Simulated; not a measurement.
# Ru2Bi6, HSE06: a self-consistent calculation at fixed positions

Program: an electronic-structure code (development build), plane waves with its own PAW datasets. The cell is a known structure type with other elements put in, then strained and with its atoms displaced. It was generated, and needn't be a real material.

## Input

Lengths are in Å, energies in eV and positions fractional. Keys for the starting density, mixing and convergence are left out.

```yaml
crystal:
  lattice:
    - [-0.072959, -3.663749, 5.463529]
    - [3.124065, -2.220663, -5.573507]
    - [4.169035, 2.250707, 5.497854]
  atoms:
    - { symbol: Ru, position: [0.007996, 0.995792, 0.003449] }
    - { symbol: Ru, position: [0.491091, 0.488064, 0.490592] }
    - { symbol: Bi, position: [0.368881, 0.911985, 0.776636] }
    - { symbol: Bi, position: [0.12339, 0.284708, 0.768624] }
    - { symbol: Bi, position: [0.776034, 0.639276, 0.766153] }
    - { symbol: Bi, position: [0.62987, 0.128688, 0.246061] }
    - { symbol: Bi, position: [0.954231, 0.750793, 0.225043] }
    - { symbol: Bi, position: [0.261758, 0.445894, 0.251655] }
kpoints:
  mp_grid: { grid: [2, 2, 2], shift: [0, 0, 0] }
magnetization:
  spin_polarized: false
scf:
  occupations: { method: fermi_dirac }
hamiltonian:
  pseudopotentials: { kind: paw }
  xc: hse06
basis:
  ecutwfc: 420
```

## Result

The hybrid ran on the mesh above. Its free energy and density were then corrected to a 4×3×3 mesh, by adding the change that a PBE run showed between the two meshes.

- Free energy: -86158.9970 eV per cell, -10769.8746 eV per atom (its zero depends on the PAW datasets)
- Valence electrons: 122
- k-points at the start of the run: 8
- Spin: not polarised

Electrons near each atom are the smooth valence density's integral over a sphere (radii in Å: Ru 1.40, Bi 1.40). The spheres may overlap, only waves up to 11 Å⁻¹ are summed, and the values aren't ionic charges.

| Atom | Electrons |
|---|---|
| Ru 1 | 15.71 |
| Ru 2 | 15.30 |
| Bi 3 | 12.91 |
| Bi 4 | 12.81 |
| Bi 5 | 12.85 |
| Bi 6 | 12.82 |
| Bi 7 | 12.78 |
| Bi 8 | 12.80 |

Long-wave Fourier components of the smooth valence density, as its integral over the cell times exp(-iG·r), in electrons:

| h k l | d, Å | Re | Im |
|---|---|---|---|
| 0 0 1 | 6.178 | 6.99 | -1.36 |
| 0 1 0 | 5.559 | -3.06 | 2.46 |
| 1 -1 1 | 5.511 | 1.55 | 2.36 |
| 1 0 0 | 5.440 | 4.79 | -6.64 |
| 0 1 -1 | 4.941 | 31.7 | 0.36 |
| 1 -1 0 | 4.928 | 25.3 | -3.67 |
| 1 0 1 | 4.814 | 32.5 | 0.34 |
| 0 1 1 | 3.624 | 19.8 | 5.67 |
| 1 0 -1 | 3.607 | 19.6 | -0.76 |
| 1 -1 2 | 3.602 | 20.6 | 0.36 |
| 1 -2 1 | 3.382 | -3.75 | -6.48 |
| 1 1 0 | 3.313 | 0.43 | 8.93 |
| 2 -1 1 | 3.288 | -7.37 | 1.60 |
| 1 -1 -1 | 3.134 | -1.34 | -5.68 |

This state isn't known to be the ground state.
